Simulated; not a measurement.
# TeCu2IrH12, PBE: a self-consistent calculation at fixed positions

Program: an electronic-structure code (development build), plane waves with its own PAW datasets. The cell is a known structure type with other elements put in, then strained and with its atoms displaced. It was generated, and needn't be a real material.

## Input

Lengths are in Å, energies in eV and positions fractional. Keys for the starting density, mixing and convergence are left out.

```yaml
crystal:
  lattice:
    - [2.648387, 4.614888, -0.002127]
    - [-2.452416, 4.501745, 0.102695]
    - [-0.191641, 0.106154, 9.432787]
  atoms:
    - { symbol: Te, position: [0.014584, 0.985089, 0.001239] }
    - { symbol: Cu, position: [0.350869, 0.345621, 0.00404] }
    - { symbol: Cu, position: [0.676547, 0.675499, 0.000381] }
    - { symbol: Ir, position: [0.994635, 0.002803, 0.493698] }
    - { symbol: H, position: [0.292054, 0.686977, 0.098446] }
    - { symbol: H, position: [0.015167, 0.298717, 0.107288] }
    - { symbol: H, position: [0.680619, 0.002571, 0.119297] }
    - { symbol: H, position: [0.005165, 0.685245, 0.907885] }
    - { symbol: H, position: [0.684188, 0.317727, 0.894555] }
    - { symbol: H, position: [0.319015, 0.991547, 0.901445] }
    - { symbol: H, position: [0.271032, 0.707626, 0.369688] }
    - { symbol: H, position: [0.965402, 0.3297, 0.380763] }
    - { symbol: H, position: [0.67054, 0.009631, 0.382127] }
    - { symbol: H, position: [0.004788, 0.69512, 0.613538] }
    - { symbol: H, position: [0.686456, 0.321178, 0.617156] }
    - { symbol: H, position: [0.304877, 0.003959, 0.616502] }
kpoints:
  mp_grid: { grid: [4, 4, 2], shift: [0.5, 0.0, 0.5] }
magnetization:
  spin_polarized: false
scf:
  occupations: { method: fermi_dirac }
  lower_state_search: "off"
hamiltonian:
  pseudopotentials: { kind: paw }
  xc: pbe
basis:
  ecutwfc: 420
```

## Result

- Free energy: -32341.0258 eV per cell, -2021.3141 eV per atom (its zero depends on the PAW datasets)
- Energy extrapolated to zero smearing: -32340.8585 eV per cell
- Valence electrons: 83
- k-points at the start of the run: 16
- Spin: not polarised

Electrons near each atom are the smooth valence density's integral over a sphere (radii in Å: Te 1.40, Cu 1.40, Ir 1.40, H 0.66). The spheres may overlap, only waves up to 11 Å⁻¹ are summed, and the values aren't ionic charges.

| Atom | Electrons |
|---|---|
| Te 1 | 14.27 |
| Cu 2 | 18.34 |
| Cu 3 | 18.27 |
| Ir 4 | 15.54 |
| H 5 | 0.70 |
| H 6 | 0.60 |
| H 7 | 0.58 |
| H 8 | 0.65 |
| H 9 | 0.61 |
| H 10 | 0.62 |
| H 11 | 0.54 |
| H 12 | 0.54 |
| H 13 | 0.51 |
| H 14 | 0.54 |
| H 15 | 0.50 |
| H 16 | 0.50 |

Long-wave Fourier components of the smooth valence density, as its integral over the cell times exp(-iG·r), in electrons:

| h k l | d, Å | Re | Im |
|---|---|---|---|
| 0 0 1 | 9.425 | 35.7 | -1.48 |
| 0 0 2 | 4.713 | 61.0 | -0.13 |
| 1 1 0 | 4.554 | 10.8 | 2.77 |
| 1 0 0 | 4.532 | 8.90 | 0.78 |
| 0 1 0 | 4.364 | 8.75 | 2.01 |
| 1 1 1 | 4.139 | -15.5 | 1.84 |
| 1 0 -1 | 4.125 | -17.6 | 0.22 |
| 1 1 -1 | 4.063 | -16.5 | 2.45 |
| 1 0 1 | 4.045 | -18.1 | -0.77 |
| 0 1 1 | 4.033 | -17.7 | 2.00 |
| 0 1 -1 | 3.891 | -16.9 | 2.85 |
| 1 1 2 | 3.314 | 7.42 | 3.47 |
| 1 0 -2 | 3.309 | 5.94 | -0.38 |
| 0 1 2 | 3.280 | 4.54 | 2.90 |

This state isn't known to be the ground state.
